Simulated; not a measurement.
# Os3Hf3, r2SCAN: a self-consistent calculation at fixed positions

Program: an electronic-structure code (development build), plane waves with its own PAW datasets. The cell is a slab in vacuum. It was generated, and needn't be a real material.

## Input

Lengths are in Å, energies in eV and positions fractional. Keys for the starting density, mixing and convergence are left out.

```yaml
crystal:
  lattice:
    - [3.309076, 0.0, 0.0]
    - [0.058181, -3.311416, 0.0]
    - [0.0, 0.0, 25.02106271]
  atoms:
    - { symbol: Os, position: [0.519047, 0.431065, 0.33971379], spin: 2.0 }
    - { symbol: Os, position: [0.501561, 0.505497, 0.46479788], spin: 2.0 }
    - { symbol: Os, position: [0.463331, 0.496418, 0.58942435], spin: 2.0 }
    - { symbol: Hf, position: [0.036103, 0.992575, 0.40232051], spin: 0.0 }
    - { symbol: Hf, position: [0.026058, 0.958313, 0.53433997], spin: 0.0 }
    - { symbol: Hf, position: [0.002884, 0.990719, 0.66028621], spin: 0.0 }
kpoints:
  mp_grid: { grid: [5, 5, 1], shift: [0.5, 0.5, 0.0] }
magnetization:
  spin_polarized: true
scf:
  occupations: { method: methfessel_paxton, width: 0.1514 }
hamiltonian:
  pseudopotentials: { kind: paw }
  xc: r2scan
efield:
  axis: 3
  dipole_correction: true
basis:
  ecutwfc: 500
```

## Result

- Free energy: -81390.4217 eV per cell, -13565.0703 eV per atom (its zero depends on the PAW datasets)
- Energy extrapolated to zero smearing: -81390.4227 eV per cell
- Valence electrons: 126
- k-points at the start of the run: 13
- Spin: collinear
- Total spin moment of the cell: about -1.0 μB

Electrons near each atom are the smooth valence density's integral over a sphere (radii in Å: Os 1.40, Hf 1.40). The spheres may overlap, only waves up to 11 Å⁻¹ are summed, and the values aren't ionic charges. The spin moments are the program's own, from other spheres that don't overlap.

| Atom | Electrons | Spin moment, μB |
|---|---|---|
| Os 1 | 14.62 | 0.07 |
| Os 2 | 14.86 | 0.00 |
| Os 3 | 14.98 | -0.03 |
| Hf 4 | 24.17 | 0.00 |
| Hf 5 | 24.27 | -0.01 |
| Hf 6 | 23.81 | -0.46 |

Long-wave Fourier components of the smooth valence density, as its integral over the cell times exp(-iG·r), in electrons:

| h k l | d, Å | Re | Im |
|---|---|---|---|
| 0 0 1 | 25.021 | -97.5 | 4.03 |
| 0 0 2 | 12.511 | 34.7 | -2.92 |
| 0 0 3 | 8.340 | 16.0 | -2.07 |
| 0 0 4 | 6.255 | -26.4 | 4.18 |
| 0 0 5 | 5.004 | 7.10 | 1.90 |
| 0 0 6 | 4.170 | 10.9 | -14.3 |
| 0 0 7 | 3.574 | -8.09 | 24.6 |
| 0 1 0 | 3.311 | 25.6 | 2.73 |
| 1 0 0 | 3.309 | 24.9 | -8.62 |
| 0 1 1 | 3.283 | -24.0 | 9.04 |
| 0 1 -1 | 3.283 | -14.5 | -16.8 |
| 1 0 1 | 3.280 | -18.2 | 21.9 |
| 1 0 -1 | 3.280 | -19.8 | -6.36 |
| 0 1 2 | 3.201 | 10.6 | -3.78 |

This state isn't known to be the ground state.
